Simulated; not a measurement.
# Mn2VGa, a composed functional: a self-consistent calculation at fixed positions

Program: an electronic-structure code (development build), plane waves with its own PAW datasets. The cell is strained, with displaced atoms. It was generated, and needn't be a real material.

## Input

Lengths are in Å, energies in eV and positions fractional. Keys for the starting density, mixing and convergence are left out.

```yaml
crystal:
  lattice:
    - [0.003797, 3.004443, 3.010258]
    - [3.015337, 0.008725, 3.00533]
    - [3.012848, 2.997026, 0.011215]
  atoms:
    - { symbol: Mn, position: [0.253513, 0.205894, 0.270334] }
    - { symbol: Mn, position: [0.735754, 0.781741, 0.716369] }
    - { symbol: V, position: [0.507228, 0.497003, 0.498433] }
    - { symbol: Ga, position: [0.042015, 0.987112, 0.006668] }
kpoints:
  mp_grid: { grid: [5, 5, 5], shift: [0.0, 0.0, 0.0] }
magnetization:
  spin_polarized: false
scf:
  occupations: { method: fermi_dirac }
  lower_state_search: "off"
hamiltonian:
  pseudopotentials: { kind: paw }
  xc: { exchange: { rpbe: 0.74, pbe: 0.26 }, correlation: vwn5 }
basis:
  ecutwfc: 420
```

## Result

- Free energy: -14619.6807 eV per cell, -3654.9202 eV per atom (its zero depends on the PAW datasets)
- Energy extrapolated to zero smearing: -14619.5910 eV per cell
- Valence electrons: 56
- k-points at the start of the run: 63
- Spin: not polarised

Electrons near each atom are the smooth valence density's integral over a sphere (radii in Å: Mn 1.40, V 1.40, Ga 1.40). The spheres may overlap, only waves up to 11 Å⁻¹ are summed, and the values aren't ionic charges.

| Atom | Electrons |
|---|---|
| Mn 1 | 14.73 |
| Mn 2 | 14.73 |
| V 3 | 12.31 |
| Ga 4 | 12.46 |

Long-wave Fourier components of the smooth valence density, as the integral over the cell of the density times exp(-iG·r), in electrons:

| h k l | d, Å | Re | Im |
|---|---|---|---|
| 1 1 1 | 3.477 | 0.06 | -2.07 |
| 1 0 0 | 3.471 | -1.01 | -2.19 |
| 0 1 0 | 3.464 | 5.98 | 0.83 |
| 0 0 1 | 3.460 | -3.26 | -0.66 |
| 0 1 1 | 3.012 | -3.36 | -1.10 |
| 1 1 0 | 3.002 | -3.21 | -3.41 |
| 1 0 1 | 2.996 | -3.29 | -4.62 |
| 1 2 1 | 2.129 | 28.5 | 1.32 |
| 2 1 1 | 2.127 | 28.2 | -1.44 |
| 1 1 2 | 2.125 | 28.6 | 0.49 |
| 1 0 -1 | 2.124 | 29.0 | -2.06 |
| 1 -1 0 | 2.124 | 28.1 | -2.92 |
| 0 1 -1 | 2.115 | 27.7 | 0.90 |
| 1 2 2 | 1.817 | 2.35 | -1.03 |

This state isn't known to be the ground state. Spin polarisation was switched off, and a magnetic state may lie much lower.
